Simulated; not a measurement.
# Ge2Pd2, r2SCAN: a self-consistent calculation at fixed positions

Program: an electronic-structure code (development build), plane waves with its own PAW datasets. The cell is a known structure type with other elements put in, then strained and with its atoms displaced. It was generated, and needn't be a real material.

## Input

Lengths are in Å, energies in eV and positions fractional. Keys for the starting density, mixing and convergence are left out.

```yaml
crystal:
  lattice:
    - [1.890577, 3.360092, -0.17314]
    - [-1.813026, 3.315318, -0.10247]
    - [-0.096953, -0.218305, 5.046758]
  atoms:
    - { symbol: Ge, position: [0.357881, 0.304826, 0.248578] }
    - { symbol: Ge, position: [0.620372, 0.68993, 0.739896] }
    - { symbol: Pd, position: [0.019312, 0.992585, 0.979137] }
    - { symbol: Pd, position: [0.02914, 0.984596, 0.483188] }
kpoints:
  mp_grid: { grid: [6, 6, 4], shift: [0.5, 0.0, 0.5] }
magnetization:
  spin_polarized: false
scf:
  occupations: { method: fermi_dirac }
  lower_state_search: "off"
hamiltonian:
  pseudopotentials: { kind: paw }
  xc: r2scan
basis:
  ecutwfc: 500
```

## Result

- Free energy: -22577.7538 eV per cell, -5644.4385 eV per atom (its zero depends on the PAW datasets)
- Energy extrapolated to zero smearing: -22577.7327 eV per cell
- Valence electrons: 64
- k-points at the start of the run: 72
- Spin: not polarised

Electrons near each atom are the smooth valence density's integral over a sphere (radii in Å: Ge 1.40, Pd 1.40). The spheres may overlap, only waves up to 11 Å⁻¹ are summed, and the values aren't ionic charges.

| Atom | Electrons |
|---|---|
| Ge 1 | 13.21 |
| Ge 2 | 13.34 |
| Pd 3 | 17.80 |
| Pd 4 | 17.87 |

Long-wave Fourier components of the smooth valence density, as its integral over the cell times exp(-iG·r), in electrons:

| h k l | d, Å | Re | Im |
|---|---|---|---|
| 0 0 1 | 5.031 | -0.69 | 0.37 |
| 1 1 0 | 3.328 | 15.9 | -2.82 |
| 1 0 0 | 3.264 | 10.8 | -4.72 |
| 0 1 0 | 3.206 | 17.3 | 1.65 |
| 1 1 -1 | 2.889 | -16.6 | -0.97 |
| 1 0 -1 | 2.835 | 14.1 | 0.85 |
| 0 1 -1 | 2.714 | 17.1 | -1.16 |
| 0 1 1 | 2.693 | -16.7 | -1.14 |
| 1 1 1 | 2.675 | 16.1 | 2.35 |
| 1 0 1 | 2.651 | -12.6 | -0.41 |
| 0 0 2 | 2.515 | 2.03 | 3.42 |
| 1 1 -2 | 2.093 | 22.5 | -4.85 |
| 1 0 -2 | 2.067 | 23.9 | -5.94 |
| 0 1 -2 | 1.987 | 18.8 | -2.63 |

This state isn't known to be the ground state.
